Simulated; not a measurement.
# MnPtSb, PBE: a self-consistent calculation at fixed positions

Program: an electronic-structure code (development build), plane waves with its own PAW datasets. The cell is a known structure type with other elements put in, at an estimated volume. It was generated, and needn't be a real material.

## Input

Lengths are in Å, energies in eV and positions fractional. Keys for the starting density, mixing and convergence are left out.

```yaml
crystal:
  lattice:
    - [0.0, 3.158918, 3.158918]
    - [3.158918, 0.0, 3.158918]
    - [3.158918, 3.158918, 0.0]
  atoms:
    - { symbol: Mn, position: [0.5, 0.5, 0.5] }
    - { symbol: Pt, position: [0.25, 0.25, 0.25] }
    - { symbol: Sb, position: [0.0, 0.0, 0.0] }
kpoints:
  mp_grid: { grid: [5, 5, 5], shift: [0.0, 0.0, 0.0] }
magnetization:
  spin_polarized: false
scf:
  occupations: { method: fermi_dirac }
  lower_state_search: "off"
hamiltonian:
  pseudopotentials: { kind: paw }
  xc: pbe
basis:
  ecutwfc: 420
```

## Result

- Free energy: -22905.2192 eV per cell, -7635.0731 eV per atom (its zero depends on the PAW datasets)
- Energy extrapolated to zero smearing: -22905.0579 eV per cell
- Valence electrons: 48
- k-points at the start of the run: 10
- Spin: not polarised

Electrons near each atom are the smooth valence density's integral over a sphere (radii in Å: Mn 1.40, Pt 1.40, Sb 1.40). The spheres may overlap, only waves up to 11 Å⁻¹ are summed, and the values aren't ionic charges.

| Atom | Electrons |
|---|---|
| Mn 1 | 14.16 |
| Pt 2 | 17.06 |
| Sb 3 | 13.11 |

Long-wave Fourier components of the smooth valence density, as its integral over the cell times exp(-iG·r), in electrons:

| h k l | d, Å | Re | Im |
|---|---|---|---|
| 0 1 0 | 3.648 | -1.34 | -12.7 |
| 1 0 0 | 3.648 | -1.34 | -12.7 |
| 0 0 1 | 3.648 | -1.34 | -12.7 |
| 1 1 1 | 3.648 | -1.34 | 12.7 |
| 0 1 1 | 3.159 | 8.55 | 0.00 |
| 1 0 1 | 3.159 | 8.55 | 0.00 |
| 1 1 0 | 3.159 | 8.55 | 0.00 |
| 1 -1 0 | 2.234 | 22.6 | 0.00 |
| 0 1 -1 | 2.234 | 22.6 | 0.00 |
| 1 0 -1 | 2.234 | 22.6 | 0.00 |
| 1 1 2 | 2.234 | 22.6 | 0.00 |
| 1 2 1 | 2.234 | 22.6 | 0.00 |
| 2 1 1 | 2.234 | 22.6 | 0.00 |
| 0 2 1 | 1.905 | -1.65 | 5.71 |

This state isn't known to be the ground state.
